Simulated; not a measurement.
# Yb2Pt4, PBE0: a self-consistent calculation at fixed positions

Program: an electronic-structure code (development build), plane waves with its own PAW datasets. The cell matches entry 1523876 of the Crystallography Open Database, at 0.976 times its volume per atom.

## Input

Lengths are in Å, energies in eV and positions fractional. Keys for the starting density, mixing and convergence are left out.

```yaml
crystal:
  lattice:
    - [0.0, 3.74240901, 3.74240901]
    - [3.74240901, 0.0, 3.74240901]
    - [3.74240901, 3.74240901, 0.0]
  atoms:
    - { symbol: Yb, position: [0.0, 0.0, 0.0], spin: 1.0 }
    - { symbol: Yb, position: [0.25, 0.25, 0.25], spin: 1.0 }
    - { symbol: Pt, position: [0.625, 0.625, 0.625] }
    - { symbol: Pt, position: [0.125, 0.625, 0.625] }
    - { symbol: Pt, position: [0.625, 0.625, 0.125] }
    - { symbol: Pt, position: [0.625, 0.125, 0.625] }
kpoints:
  mp_grid: { grid: [3, 3, 3], shift: [0, 0, 0] }
magnetization:
  spin_polarized: true
scf:
  occupations: { method: methfessel_paxton, width: 0.1388 }
hamiltonian:
  pseudopotentials: { kind: paw }
  xc: pbe0
basis:
  ecutwfc: 420
```

## Result

The hybrid ran on the mesh above. Its free energy and density were then corrected to a 4×4×4 mesh, by adding the change that a PBE run showed between the two meshes.

- Free energy: -77678.8431 eV per cell, -12946.4738 eV per atom (its zero depends on the PAW datasets)
- Valence electrons: 120
- k-points at the start of the run: 4
- Spin: collinear, with every site's spin moment under 0.01 μB

Electrons near each atom are the smooth valence density's integral over a sphere (radii in Å: Yb 1.40, Pt 1.40). The spheres may overlap, only waves up to 11 Å⁻¹ are summed, and the values aren't ionic charges.

| Atom | Electrons |
|---|---|
| Yb 1 | 22.25 |
| Yb 2 | 22.25 |
| Pt 3 | 17.32 |
| Pt 4 | 17.32 |
| Pt 5 | 17.32 |
| Pt 6 | 17.32 |

Long-wave Fourier components of the smooth valence density, as its integral over the cell times exp(-iG·r), in electrons:

| h k l | d, Å | Re | Im |
|---|---|---|---|
| 0 0 1 | 4.321 | -0.23 | 0.23 |
| 0 1 0 | 4.321 | -0.23 | 0.23 |
| 1 0 0 | 4.321 | -0.23 | 0.23 |
| 1 1 1 | 4.321 | -0.23 | -0.23 |
| 0 1 -1 | 2.646 | 30.4 | 0.00 |
| 1 0 -1 | 2.646 | 30.4 | 0.00 |
| 1 1 2 | 2.646 | 30.4 | 0.00 |
| 1 2 1 | 2.646 | 30.4 | 0.00 |
| 1 -1 0 | 2.646 | 30.4 | 0.00 |
| 2 1 1 | 2.646 | 30.4 | 0.00 |
| 0 1 2 | 2.257 | 24.5 | 24.5 |
| 0 2 1 | 2.257 | 24.5 | 24.5 |
| 1 0 2 | 2.257 | 24.5 | 24.5 |
| 1 1 -1 | 2.257 | 24.5 | -24.5 |

This state isn't known to be the ground state.
